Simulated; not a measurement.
# AlCu2Mn, HSE06: a self-consistent calculation at fixed positions

Program: an electronic-structure code (development build), plane waves with its own PAW datasets. The cell is strained, with displaced atoms. It was generated, and needn't be a real material.

## Input

Lengths are in Å, energies in eV and positions fractional. Keys for the starting density, mixing and convergence are left out.

```yaml
crystal:
  lattice:
    - [0.182031, 2.906303, 2.851336]
    - [3.00849, -0.044058, 3.077425]
    - [2.976976, 3.100878, -0.012544]
  atoms:
    - { symbol: Al, position: [0.018209, 0.948687, 0.012599], spin: 0.0 }
    - { symbol: Cu, position: [0.246919, 0.29892, 0.271649], spin: 1.0 }
    - { symbol: Cu, position: [0.708545, 0.790996, 0.788284], spin: 1.0 }
    - { symbol: Mn, position: [0.504501, 0.442818, 0.468395], spin: 4.5 }
kpoints:
  mp_grid: { grid: [3, 3, 3], shift: [0, 0, 0] }
magnetization:
  spin_polarized: true
scf:
  occupations: { method: cold, width: 0.0482 }
hamiltonian:
  pseudopotentials: { kind: paw }
  xc: hse06
basis:
  ecutwfc: 420
```

## Result

The hybrid ran on the mesh above. Its free energy and density were then corrected to a 6×5×5 mesh, by adding the change that a PBE run showed between the two meshes.

- Free energy: -17683.2649 eV per cell, -4420.8162 eV per atom (its zero depends on the PAW datasets)
- Valence electrons: 56
- k-points at the start of the run: 14
- Spin: collinear
- Total spin moment of the cell: about 4.3 μB

Electrons near each atom are the smooth valence density's integral over a sphere (radii in Å: Al 1.40, Cu 1.40, Mn 1.40). The spheres may overlap, only waves up to 11 Å⁻¹ are summed, and the values aren't ionic charges. The spin moments are the program's own, from other spheres that don't overlap.

| Atom | Electrons | Spin moment, μB |
|---|---|---|
| Al 1 | 2.47 | -0.04 |
| Cu 2 | 19.08 | 0.11 |
| Cu 3 | 18.95 | 0.05 |
| Mn 4 | 14.64 | 3.65 |

Long-wave Fourier components of the smooth valence density, as its integral over the cell times exp(-iG·r), in electrons:

| h k l | d, Å | Re | Im |
|---|---|---|---|
| 0 1 0 | 3.534 | -10.5 | -3.48 |
| 0 0 1 | 3.479 | -8.52 | -2.60 |
| 1 1 1 | 3.471 | -6.05 | -6.52 |
| 1 0 0 | 3.192 | -13.7 | -0.28 |
| 1 0 1 | 3.015 | -18.4 | 3.08 |
| 1 1 0 | 2.957 | -18.3 | 7.57 |
| 0 1 1 | 2.893 | -16.6 | 18.6 |
| 0 1 -1 | 2.204 | 32.3 | -1.01 |
| 1 2 1 | 2.151 | 24.4 | -7.58 |
| 1 1 2 | 2.147 | 26.7 | -6.60 |
| 1 -1 0 | 2.032 | 27.8 | 6.58 |
| 2 1 1 | 2.029 | 28.6 | -0.60 |
| 1 0 -1 | 1.994 | 28.3 | 5.52 |
| 1 0 2 | 1.866 | -6.34 | -2.59 |

This state isn't known to be the ground state.
